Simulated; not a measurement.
# GaMn3C, PBE: a self-consistent calculation at fixed positions

Program: an electronic-structure code (development build), plane waves with its own PAW datasets. The cell is strained, with displaced atoms. It was generated, and needn't be a real material.

## Input

Lengths are in Å, energies in eV and positions fractional. Keys for the starting density, mixing and convergence are left out.

```yaml
crystal:
  lattice:
    - [3.954399, 0.044346, 0.027372]
    - [0.044346, 3.880235, -0.056432]
    - [0.027372, -0.056432, 3.879828]
  atoms:
    - { symbol: Ga, position: [0.01032, 0.981733, 0.995433] }
    - { symbol: Mn, position: [0.996031, 0.483205, 0.491893], spin: 4.5, spin_axis: [-0.82795, 0.44557, 0.34053] }
    - { symbol: Mn, position: [0.496539, 0.983582, 0.509458], spin: 4.5, spin_axis: [0.37353, 0.65601, 0.65584] }
    - { symbol: Mn, position: [0.498205, 0.494273, 0.00045], spin: 4.5, spin_axis: [0.06728, -0.50386, -0.86116] }
    - { symbol: C, position: [0.514832, 0.479733, 0.516088] }
kpoints:
  mp_grid: { grid: [5, 5, 5], shift: [0.0, 0.0, 0.5] }
magnetization:
  noncollinear: true
  spin_orbit: false
scf:
  occupations: { method: fermi_dirac }
hamiltonian:
  pseudopotentials: { kind: paw }
  xc: pbe
basis:
  ecutwfc: 420
```

## Result

- Free energy: -15730.9606 eV per cell, -3146.1921 eV per atom (its zero depends on the PAW datasets)
- Energy extrapolated to zero smearing: -15730.9024 eV per cell
- Valence electrons: 62
- k-points at the start of the run: 125
- Spin: spinor wavefunctions
- Total spin moment of the cell: about (0.0, 2.6, -1.8) μB

Electrons near each atom are the smooth valence density's integral over a sphere (radii in Å: Ga 1.40, Mn 1.40, C 1.06). The spheres may overlap, only waves up to 11 Å⁻¹ are summed, and the values aren't ionic charges. The spin moments are the program's own, under a smooth weight round each atom that overlaps its neighbours', so an atom can show some of a neighbour's spin and they needn't add up to the total.

| Atom | Electrons | Spin moment (x, y, z), μB |
|---|---|---|
| Ga 1 | 12.15 | 0.00, -0.03, 0.02 |
| Mn 2 | 14.94 | -1.69, 1.13, -0.13 |
| Mn 3 | 15.01 | 1.23, 1.49, 0.27 |
| Mn 4 | 15.02 | 0.43, -0.10, -1.92 |
| C 5 | 4.27 | 0.01, 0.12, -0.10 |

Long-wave Fourier components of the smooth valence density, as its integral over the cell times exp(-iG·r), in electrons:

| h k l | d, Å | Re | Im |
|---|---|---|---|
| 1 0 0 | 3.953 | -4.60 | -0.49 |
| 0 0 1 | 3.878 | -4.49 | 0.66 |
| 0 1 0 | 3.878 | -4.56 | 0.35 |
| 1 1 0 | 2.801 | 1.11 | -1.57 |
| 1 0 1 | 2.789 | 0.94 | -1.98 |
| 0 1 -1 | 2.784 | 1.00 | -0.20 |
| 1 0 -1 | 2.749 | 0.89 | 0.13 |
| 1 -1 0 | 2.737 | 0.82 | -0.68 |
| 0 1 1 | 2.703 | 0.75 | 2.05 |
| 1 1 -1 | 2.283 | 31.2 | 2.59 |
| 1 -1 1 | 2.269 | 31.1 | -2.27 |
| 1 1 1 | 2.259 | 30.9 | 3.15 |
| 1 -1 -1 | 2.205 | 30.3 | -2.78 |
| 2 0 0 | 1.977 | 30.1 | -0.26 |

This state isn't known to be the ground state.
